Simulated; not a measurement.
# SbY, PBE +U: a self-consistent calculation at fixed positions

Program: an electronic-structure code (development build), plane waves with its own PAW datasets. The cell is a known structure type with other elements put in, at an estimated volume. It was generated, and needn't be a real material.

## Input

Lengths are in Å, energies in eV and positions fractional. Keys for the starting density, mixing and convergence are left out.

```yaml
crystal:
  lattice:
    - [3.791591, 0.0, 0.0]
    - [0.0, 3.791591, 0.0]
    - [0.0, 0.0, 3.791591]
  atoms:
    - { symbol: Sb, position: [0.0, 0.0, 0.0] }
    - { symbol: "Y", position: [0.5, 0.5, 0.5] }
kpoints:
  mp_grid: { grid: [5, 5, 5], shift: [0.0, 0.0, 0.0] }
magnetization:
  spin_polarized: false
scf:
  occupations: { method: fermi_dirac }
  lower_state_search: "off"
hamiltonian:
  pseudopotentials: { kind: paw }
  xc: pbe
  hubbard:
    projectors: all-electron-ortho-atomic
    sites: [{ species: "Y", l: d, u_eff: 4.33 }]
basis:
  ecutwfc: 420
```

## Result

- Free energy: -10331.4334 eV per cell, -5165.7167 eV per atom (its zero depends on the PAW datasets)
- Energy extrapolated to zero smearing: -10331.4191 eV per cell
- Valence electrons: 26
- k-points at the start of the run: 10
- Spin: not polarised

Electrons near each atom are the smooth valence density's integral over a sphere (radii in Å: Sb 1.40, Y 1.40). The spheres may overlap, only waves up to 11 Å⁻¹ are summed, and the values aren't ionic charges.

| Atom | Electrons |
|---|---|
| Sb 1 | 13.33 |
| Y 2 | 8.71 |

Eigenvalues of the Hubbard occupation matrices (for one spin):

- Y 2 4d: 0.11 0.11 0.23 0.23 0.23

Long-wave Fourier components of the smooth valence density, as its integral over the cell times exp(-iG·r), in electrons:

| h k l | d, Å | Re | Im |
|---|---|---|---|
| 0 0 1 | 3.792 | 4.18 | 0.00 |
| 0 1 0 | 3.792 | 4.18 | 0.00 |
| 1 0 0 | 3.792 | 4.18 | 0.00 |
| 0 1 1 | 2.681 | 12.6 | 0.00 |
| 0 1 -1 | 2.681 | 12.6 | 0.00 |
| 1 0 1 | 2.681 | 12.6 | 0.00 |
| 1 0 -1 | 2.681 | 12.6 | 0.00 |
| 1 1 0 | 2.681 | 12.6 | 0.00 |
| 1 -1 0 | 2.681 | 12.6 | 0.00 |
| 1 1 1 | 2.189 | 2.99 | 0.00 |
| 1 1 -1 | 2.189 | 2.99 | 0.00 |
| 1 -1 1 | 2.189 | 2.99 | 0.00 |
| 1 -1 -1 | 2.189 | 2.99 | 0.00 |
| 0 0 2 | 1.896 | 7.85 | 0.00 |

This state isn't known to be the ground state.
